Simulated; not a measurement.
# SiPd3Dy, LDA: a self-consistent calculation at fixed positions

Program: an electronic-structure code (development build), plane waves with its own PAW datasets. The cell is a known structure type with other elements put in, then strained and with its atoms displaced. It was generated, and needn't be a real material.

## Input

Lengths are in Å, energies in eV and positions fractional. Keys for the starting density, mixing and convergence are left out.

```yaml
crystal:
  lattice:
    - [4.490731, 0.019757, 0.053915]
    - [0.019757, 4.461287, 0.002925]
    - [0.053915, 0.002925, 4.630392]
  atoms:
    - { symbol: Si, position: [0.512728, 0.493339, 0.478413] }
    - { symbol: Pd, position: [0.026453, 0.482781, 0.506357] }
    - { symbol: Pd, position: [0.49221, 0.99447, 0.50425] }
    - { symbol: Pd, position: [0.502922, 0.509812, 0.002746] }
    - { symbol: Dy, position: [0.002166, 0.993068, 0.990377] }
kpoints:
  mp_grid: { grid: [4, 4, 4], shift: [0.0, 0.0, 0.0] }
magnetization:
  spin_polarized: false
scf:
  occupations: { method: gaussian, width: 0.0133 }
  lower_state_search: "off"
hamiltonian:
  pseudopotentials: { kind: paw }
  xc: lda
basis:
  ecutwfc: 420
```

## Result

- Free energy: -31531.7626 eV per cell, -6306.3525 eV per atom (its zero depends on the PAW datasets)
- Energy extrapolated to zero smearing: -31531.7540 eV per cell
- Valence electrons: 78
- k-points at the start of the run: 36
- Spin: not polarised

Electrons near each atom are the smooth valence density's integral over a sphere (radii in Å: Si 1.40, Pd 1.40, Dy 1.40). The spheres may overlap, only waves up to 11 Å⁻¹ are summed, and the values aren't ionic charges.

| Atom | Electrons |
|---|---|
| Si 1 | 4.60 |
| Pd 2 | 17.50 |
| Pd 3 | 17.51 |
| Pd 4 | 17.44 |
| Dy 5 | 17.77 |

Long-wave Fourier components of the smooth valence density, as its integral over the cell times exp(-iG·r), in electrons:

| h k l | d, Å | Re | Im |
|---|---|---|---|
| 0 0 1 | 4.629 | -1.23 | 1.37 |
| 1 0 0 | 4.490 | -1.35 | -2.92 |
| 0 1 0 | 4.461 | -1.07 | 0.42 |
| 1 0 1 | 3.262 | 2.54 | 4.00 |
| 0 1 1 | 3.214 | 2.16 | 3.35 |
| 0 1 -1 | 3.211 | 2.13 | 1.23 |
| 1 0 -1 | 3.186 | 2.21 | 1.21 |
| 1 1 0 | 3.179 | 2.23 | -0.93 |
| 1 -1 0 | 3.151 | 2.61 | 2.75 |
| 1 1 1 | 2.642 | 41.8 | -0.51 |
| 1 -1 1 | 2.624 | 41.2 | -3.07 |
| 1 1 -1 | 2.599 | 41.2 | 0.07 |
| 1 -1 -1 | 2.586 | 40.8 | -2.49 |
| 0 0 2 | 2.315 | 37.4 | -0.19 |

This state isn't known to be the ground state.
